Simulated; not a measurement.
# GdSi2Mn2, a composed functional: a self-consistent calculation at fixed positions

Program: an electronic-structure code (development build), plane waves with its own PAW datasets. The cell is a known structure type with other elements put in, at an estimated volume. It was generated, and needn't be a real material.

## Input

Lengths are in Å, energies in eV and positions fractional. Keys for the starting density, mixing and convergence are left out.

```yaml
crystal:
  lattice:
    - [0.0, 4.061074, 0.0]
    - [4.061074, 0.0, 0.0]
    - [2.030537, 2.030537, -5.298788]
  atoms:
    - { symbol: Gd, position: [0.0, 0.0, 0.0], spin: 7.0 }
    - { symbol: Si, position: [0.386, 0.386, 0.228], spin: 0.0 }
    - { symbol: Si, position: [0.614, 0.614, 0.772], spin: 0.0 }
    - { symbol: Mn, position: [0.75, 0.25, 0.5], spin: 4.5 }
    - { symbol: Mn, position: [0.25, 0.75, 0.5], spin: 4.5 }
kpoints:
  mp_grid: { grid: [5, 5, 4], shift: [0, 0, 0] }
magnetization:
  spin_polarized: true
scf:
  occupations: { method: gaussian, width: 0.0153 }
hamiltonian:
  pseudopotentials: { kind: paw }
  xc:
    exchange: hjs_pbesol
    correlation: pbesol
    exx: { coeff: 0.248, omega: 0.172 }
basis:
  ecutwfc: 420
```

## Result

- Free energy: -18265.9394 eV per cell, -3653.1879 eV per atom (its zero depends on the PAW datasets)
- Energy extrapolated to zero smearing: -18265.9393 eV per cell
- Valence electrons: 56
- k-points at the start of the run: 33
- Spin: collinear
- Total spin moment of the cell: about 14.9 μB

Electrons near each atom are the smooth valence density's integral over a sphere (radii in Å: Gd 1.40, Si 1.40, Mn 1.40). The spheres may overlap, only waves up to 11 Å⁻¹ are summed, and the values aren't ionic charges. The spin moments are the program's own, from other spheres that don't overlap.

| Atom | Electrons | Spin moment, μB |
|---|---|---|
| Gd 1 | 15.67 | 7.08 |
| Si 2 | 3.65 | -0.13 |
| Si 3 | 3.65 | -0.13 |
| Mn 4 | 14.40 | 3.84 |
| Mn 5 | 14.40 | 3.84 |

Long-wave Fourier components of the smooth valence density, as its integral over the cell times exp(-iG·r), in electrons:

| h k l | d, Å | Re | Im |
|---|---|---|---|
| 0 0 1 | 5.299 | -10.9 | 0.00 |
| 0 1 0 | 3.792 | 9.58 | 0.00 |
| 0 1 1 | 3.792 | 9.58 | 0.00 |
| 1 0 0 | 3.792 | 9.58 | 0.00 |
| 1 0 1 | 3.792 | 9.58 | 0.00 |
| 1 1 1 | 2.872 | -8.28 | 0.00 |
| 1 -1 0 | 2.872 | -8.27 | 0.00 |
| 0 1 2 | 2.665 | 10.1 | 0.00 |
| 0 1 -1 | 2.665 | 10.1 | 0.00 |
| 1 0 2 | 2.665 | 10.1 | 0.00 |
| 1 0 -1 | 2.665 | 10.1 | 0.00 |
| 0 0 2 | 2.649 | 26.7 | 0.00 |
| 1 1 0 | 2.525 | 27.2 | 0.00 |
| 1 1 2 | 2.525 | 27.2 | 0.00 |

This state isn't known to be the ground state.
